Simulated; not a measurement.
# N2TeEr2, r2SCAN: a self-consistent calculation at fixed positions

Program: an electronic-structure code (development build), plane waves with its own PAW datasets. The cell is a known structure type with other elements put in, at an estimated volume. It was generated, and needn't be a real material.

## Input

Lengths are in Å, energies in eV and positions fractional. Keys for the starting density, mixing and convergence are left out.

```yaml
crystal:
  lattice:
    - [0.0, 3.993364, 0.0]
    - [3.993364, 0.0, 0.0]
    - [1.996682, 1.996682, -6.691769]
  atoms:
    - { symbol: "N", position: [0.25, 0.75, 0.5] }
    - { symbol: "N", position: [0.75, 0.25, 0.5] }
    - { symbol: Te, position: [0.0, 0.0, 0.0] }
    - { symbol: Er, position: [0.344, 0.344, 0.312] }
    - { symbol: Er, position: [0.656, 0.656, 0.688] }
kpoints:
  mp_grid: { grid: [5, 5, 3], shift: [0.5, 0.5, 0.5] }
magnetization:
  spin_polarized: false
scf:
  occupations: { method: fermi_dirac, width: 0.0204 }
  lower_state_search: standard
hamiltonian:
  pseudopotentials: { kind: paw }
  xc: r2scan
basis:
  ecutwfc: 500
```

## Result

- Free energy: -31961.7507 eV per cell, -6392.3501 eV per atom (its zero depends on the PAW datasets)
- Energy extrapolated to zero smearing: -31961.7277 eV per cell
- Valence electrons: 70
- k-points at the start of the run: 38 (the crystal's symmetry wasn't imposed)
- Spin: not polarised

Electrons near each atom are the smooth valence density's integral over a sphere (radii in Å: N 1.02, Te 1.40, Er 1.40). The spheres may overlap, only waves up to 11 Å⁻¹ are summed, and the values aren't ionic charges.

| Atom | Electrons |
|---|---|
| N 1 | 4.66 |
| N 2 | 4.66 |
| Te 3 | 14.11 |
| Er 4 | 19.95 |
| Er 5 | 19.95 |

Long-wave Fourier components of the smooth valence density, as its integral over the cell times exp(-iG·r), in electrons:

| h k l | d, Å | Re | Im |
|---|---|---|---|
| 0 0 1 | 6.692 | -10.4 | 0.00 |
| 0 1 0 | 3.827 | -7.05 | 0.00 |
| 0 1 1 | 3.827 | -7.01 | 0.00 |
| 1 0 0 | 3.827 | -7.03 | 0.00 |
| 1 0 1 | 3.827 | -7.03 | 0.00 |
| 0 0 2 | 3.346 | -4.24 | 0.00 |
| 0 1 2 | 2.975 | 37.6 | 0.00 |
| 0 1 -1 | 2.975 | 37.5 | 0.00 |
| 1 0 2 | 2.975 | 37.5 | 0.00 |
| 1 0 -1 | 2.975 | 37.5 | 0.00 |
| 1 1 1 | 2.824 | 30.1 | 0.00 |
| 1 -1 0 | 2.824 | 30.1 | 0.00 |
| 1 1 0 | 2.602 | 4.20 | 0.00 |
| 1 1 2 | 2.602 | 4.15 | 0.00 |

This state isn't known to be the ground state.
